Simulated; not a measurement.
# P2, a composed functional: a self-consistent calculation at fixed positions

Program: an electronic-structure code (development build), plane waves with its own PAW datasets. The system is an isolated atom, molecule or cluster in a periodic box.

## Input

Lengths are in Å, energies in eV and positions fractional. Keys for the starting density, mixing and convergence are left out.

```yaml
crystal:
  lattice:
    - [8.96706, 0.0, 0.0]
    - [0.0, 8.857048, 0.0]
    - [0.0, 0.0, 8.433844]
  atoms:
    - { symbol: P, position: [0.579447728, 0.406653274, 0.541335809], spin: 1.0 }
    - { symbol: P, position: [0.420552272, 0.593346726, 0.458664191], spin: 1.0 }
kpoints:
  mp_grid: { grid: [1, 1, 1], shift: [0, 0, 0] }
magnetization:
  spin_polarized: true
scf:
  occupations: { method: cold, width: 0.0133 }
hamiltonian:
  pseudopotentials: { kind: paw }
  xc: { preset: r2scan0, exx: 0.377 }
basis:
  ecutwfc: 500
```

## Result

- Free energy: -1514.1185 eV per cell, -757.0593 eV per atom (its zero depends on the PAW datasets)
- Valence electrons: 10
- Spin: collinear
- Total spin moment of the cell: about 0.0 μB

Electrons near each atom are the smooth valence density's integral over a sphere (radii in Å: P 1.39). The spheres may overlap, only waves up to 11 Å⁻¹ are summed, and the values aren't ionic charges. The spin moments are the program's own, from other spheres that don't overlap.

| Atom | Electrons | Spin moment, μB |
|---|---|---|
| P 1 | 3.98 | -0.69 |
| P 2 | 3.98 | 0.69 |

Long-wave Fourier components of the smooth valence density, as its integral over the cell times exp(-iG·r), in electrons:

| h k l | d, Å | Re | Im |
|---|---|---|---|
| 1 0 0 | 8.967 | -7.76 | 0.00 |
| 0 1 0 | 8.857 | -7.35 | 0.00 |
| 0 0 1 | 8.434 | -8.40 | 0.00 |
| 1 1 0 | 6.301 | 7.75 | 0.00 |
| 1 -1 0 | 6.301 | 3.69 | 0.00 |
| 1 0 1 | 6.144 | 5.60 | 0.00 |
| 1 0 -1 | 6.144 | 7.46 | 0.00 |
| 0 1 1 | 6.108 | 7.25 | 0.00 |
| 0 1 -1 | 6.108 | 5.11 | 0.00 |
| 1 1 1 | 5.048 | -6.68 | 0.00 |
| 1 1 -1 | 5.048 | -6.38 | 0.00 |
| 1 -1 1 | 5.048 | -1.60 | 0.00 |
| 1 -1 -1 | 5.048 | -4.61 | 0.00 |
| 2 0 0 | 4.484 | 3.34 | 0.00 |

This state isn't known to be the ground state.
